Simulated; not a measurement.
# F2Sr2Se2Cu2, a composed functional: a self-consistent calculation at fixed positions

Program: an electronic-structure code (development build), plane waves with its own PAW datasets. The cell matches entry 1528748 of the Crystallography Open Database, at 1.019 times its volume per atom.

## Input

Lengths are in Å, energies in eV and positions fractional. Keys for the starting density, mixing and convergence are left out.

```yaml
crystal:
  lattice:
    - [4.088158, 0.0, 0.0]
    - [0.0, 4.088158, 0.0]
    - [0.0, 0.0, 8.89675]
  atoms:
    - { symbol: F, position: [0.25, 0.75, 0.5] }
    - { symbol: F, position: [0.75, 0.25, 0.5] }
    - { symbol: Sr, position: [0.25, 0.25, 0.1601] }
    - { symbol: Sr, position: [0.75, 0.75, 0.8399] }
    - { symbol: Se, position: [0.25, 0.25, 0.6708] }
    - { symbol: Se, position: [0.75, 0.75, 0.3292] }
    - { symbol: Cu, position: [0.25, 0.75, 0.0] }
    - { symbol: Cu, position: [0.75, 0.25, 0.0] }
kpoints:
  mp_grid: { grid: [3, 3, 1], shift: [0, 0, 0] }
magnetization:
  spin_polarized: false
scf:
  occupations: { method: fermi_dirac, width: 0.0116 }
hamiltonian:
  pseudopotentials: { kind: paw }
  xc: { exchange: pbe, correlation: pbe, exx: { coeff: 0.361 } }
basis:
  ecutwfc: 420
```

## Result

The hybrid ran on the mesh above. Its free energy and density were then corrected to a 5×5×2 mesh, by adding the change that a PBE run showed between the two meshes.

- Free energy: -32892.1683 eV per cell, -4111.5210 eV per atom (its zero depends on the PAW datasets)
- Valence electrons: 104
- k-points at the start of the run: 3
- Spin: not polarised

Electrons near each atom are the smooth valence density's integral over a sphere (radii in Å: F 0.96, Sr 1.40, Se 1.40, Cu 1.40). The spheres may overlap, only waves up to 11 Å⁻¹ are summed, and the values aren't ionic charges.

| Atom | Electrons |
|---|---|
| F 1 | 6.64 |
| F 2 | 6.64 |
| Sr 3 | 8.35 |
| Sr 4 | 8.35 |
| Se 5 | 14.56 |
| Se 6 | 14.56 |
| Cu 7 | 18.62 |
| Cu 8 | 18.62 |

Long-wave Fourier components of the smooth valence density, as its integral over the cell times exp(-iG·r), in electrons:

| h k l | d, Å | Re | Im |
|---|---|---|---|
| 0 0 1 | 8.897 | 17.9 | 0.00 |
| 0 0 2 | 4.448 | 25.9 | 0.00 |
| 0 1 1 | 3.715 | 11.8 | 0.00 |
| 0 1 -1 | 3.715 | -11.8 | 0.00 |
| 1 0 1 | 3.715 | 11.8 | 0.00 |
| 1 0 -1 | 3.715 | -11.8 | 0.00 |
| 0 1 2 | 3.010 | -26.3 | 0.00 |
| 0 1 -2 | 3.010 | 26.3 | 0.00 |
| 1 0 2 | 3.010 | -26.3 | 0.00 |
| 1 0 -2 | 3.010 | 26.3 | 0.00 |
| 0 0 3 | 2.966 | 30.5 | 0.00 |
| 1 1 0 | 2.891 | 9.96 | 0.00 |
| 1 -1 0 | 2.891 | -9.96 | 0.00 |
| 1 1 1 | 2.749 | 22.5 | 0.00 |

This state isn't known to be the ground state.
